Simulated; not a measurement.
# PrO3Ba, PBE +U: a self-consistent calculation at fixed positions

Program: an electronic-structure code (development build), plane waves with its own PAW datasets. The cell is a known structure type with other elements put in, at an estimated volume. It was generated, and needn't be a real material.

## Input

Lengths are in Å, energies in eV and positions fractional. Keys for the starting density, mixing and convergence are left out.

```yaml
crystal:
  lattice:
    - [4.42198829, 0.0, 0.0]
    - [0.0, 4.42198829, 0.0]
    - [0.0, 0.0, 4.42198829]
  atoms:
    - { symbol: Pr, position: [0.0, 0.0, 0.0], spin: 1.0 }
    - { symbol: O, position: [0.5, 0.0, 0.0] }
    - { symbol: O, position: [0.0, 0.5, 0.0] }
    - { symbol: O, position: [0.0, 0.0, 0.5] }
    - { symbol: Ba, position: [0.5, 0.5, 0.5] }
kpoints:
  mp_grid: { grid: [4, 4, 4], shift: [0.0, 0.0, 0.0] }
magnetization:
  spin_polarized: true
scf:
  occupations: { method: fermi_dirac }
hamiltonian:
  pseudopotentials: { kind: paw }
  xc: pbe
  hubbard:
    projectors: all-electron-ortho-atomic
    sites: [{ species: Pr, l: f, u_eff: 2.92 }]
basis:
  ecutwfc: 420
```

## Result

- Free energy: -14592.8967 eV per cell, -2918.5793 eV per atom (its zero depends on the PAW datasets)
- Energy extrapolated to zero smearing: -14592.8966 eV per cell
- Valence electrons: 41
- k-points at the start of the run: 10
- Spin: collinear
- Total spin moment of the cell: about 1.0 μB

Electrons near each atom are the smooth valence density's integral over a sphere (radii in Å: Pr 1.40, O 0.95, Ba 1.40). The spheres may overlap, only waves up to 11 Å⁻¹ are summed, and the values aren't ionic charges. The spin moments are the program's own, from other spheres that don't overlap.

| Atom | Electrons | Spin moment, μB |
|---|---|---|
| Pr 1 | 10.75 | 1.05 |
| O 2 | 5.66 | -0.05 |
| O 3 | 5.66 | -0.05 |
| O 4 | 5.66 | -0.05 |
| Ba 5 | 7.30 | 0.00 |

Eigenvalues of the Hubbard occupation matrices (spin up; spin down):

- Pr 1 4f: 0.04 0.04 0.04 0.15 0.15 0.15 1.00; 0.00 0.03 0.03 0.03 0.10 0.10 0.10

Long-wave Fourier components of the smooth valence density, as the integral over the cell of the density times exp(-iG·r), in electrons:

| h k l | d, Å | Re | Im |
|---|---|---|---|
| 0 0 1 | 4.422 | 8.07 | 0.00 |
| 0 1 0 | 4.422 | 8.07 | 0.00 |
| 1 0 0 | 4.422 | 8.07 | 0.00 |
| 0 1 1 | 3.127 | 4.87 | 0.00 |
| 0 1 -1 | 3.127 | 4.87 | 0.00 |
| 1 0 1 | 3.127 | 4.87 | 0.00 |
| 1 0 -1 | 3.127 | 4.87 | 0.00 |
| 1 1 0 | 3.127 | 4.87 | 0.00 |
| 1 -1 0 | 3.127 | 4.87 | 0.00 |
| 1 1 1 | 2.553 | -10.2 | 0.00 |
| 1 1 -1 | 2.553 | -10.2 | 0.00 |
| 1 -1 1 | 2.553 | -10.2 | 0.00 |
| 1 -1 -1 | 2.553 | -10.2 | 0.00 |
| 0 0 2 | 2.211 | 14.9 | 0.00 |

This state isn't known to be the ground state. An open f shell has many self-consistent states, and a run often ends in a higher one.
